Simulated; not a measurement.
# Ho2Cu2As4, r2SCAN: a self-consistent calculation at fixed positions

Program: an electronic-structure code (development build), plane waves with its own PAW datasets. The cell matches entry 1536168 of the Crystallography Open Database, at 0.998 times its volume per atom.

## Input

Lengths are in Å, energies in eV and positions fractional. Keys for the starting density, mixing and convergence are left out.

```yaml
crystal:
  lattice:
    - [3.8649129, 0.0, 0.0]
    - [0.0, 3.8649129, 0.0]
    - [0.0, 0.0, 9.79617531]
  atoms:
    - { symbol: Ho, position: [0.25, 0.25, 0.23713] }
    - { symbol: Ho, position: [0.75, 0.75, 0.76287] }
    - { symbol: Cu, position: [0.75, 0.25, 0.5] }
    - { symbol: Cu, position: [0.25, 0.75, 0.5] }
    - { symbol: As, position: [0.75, 0.25, 0.0] }
    - { symbol: As, position: [0.25, 0.75, 0.0] }
    - { symbol: As, position: [0.75, 0.75, 0.33768] }
    - { symbol: As, position: [0.25, 0.25, 0.66232] }
kpoints:
  mp_grid: { grid: [5, 5, 2], shift: [0.5, 0.5, 0.5] }
magnetization:
  spin_polarized: false
scf:
  occupations: { method: fermi_dirac, width: 0.018 }
  lower_state_search: standard
hamiltonian:
  pseudopotentials: { kind: paw }
  xc: r2scan
basis:
  ecutwfc: 500
```

## Result

- Free energy: -55383.1245 eV per cell, -6922.8906 eV per atom (its zero depends on the PAW datasets)
- Energy extrapolated to zero smearing: -55383.0932 eV per cell
- Valence electrons: 140
- k-points at the start of the run: 25 (the crystal's symmetry wasn't imposed)
- Spin: not polarised

Electrons near each atom are the smooth valence density's integral over a sphere (radii in Å: Ho 1.40, Cu 1.40, As 1.40). The spheres may overlap, only waves up to 11 Å⁻¹ are summed, and the values aren't ionic charges.

| Atom | Electrons |
|---|---|
| Ho 1 | 18.94 |
| Ho 2 | 18.94 |
| Cu 3 | 18.73 |
| Cu 4 | 18.73 |
| As 5 | 14.10 |
| As 6 | 14.10 |
| As 7 | 14.38 |
| As 8 | 14.38 |

Long-wave Fourier components of the smooth valence density, as the integral over the cell of the density times exp(-iG·r), in electrons:

| h k l | d, Å | Re | Im |
|---|---|---|---|
| 0 0 1 | 9.796 | -20.0 | 0.00 |
| 0 0 2 | 4.898 | 13.7 | 0.00 |
| 0 1 1 | 3.595 | -10.9 | 0.00 |
| 0 1 -1 | 3.595 | 10.9 | 0.00 |
| 1 0 1 | 3.595 | -10.9 | 0.00 |
| 1 0 -1 | 3.595 | 10.9 | 0.00 |
| 0 0 3 | 3.265 | 5.15 | 0.00 |
| 0 1 2 | 3.034 | -22.6 | 0.00 |
| 0 1 -2 | 3.034 | 22.6 | 0.00 |
| 1 0 2 | 3.034 | -22.6 | 0.00 |
| 1 0 -2 | 3.034 | 22.6 | 0.00 |
| 1 1 0 | 2.733 | 2.68 | 0.00 |
| 1 -1 0 | 2.733 | -2.68 | 0.00 |
| 1 1 1 | 2.632 | -1.36 | 0.00 |

This state isn't known to be the ground state. Spin polarisation was switched off, and a magnetic state may lie much lower.
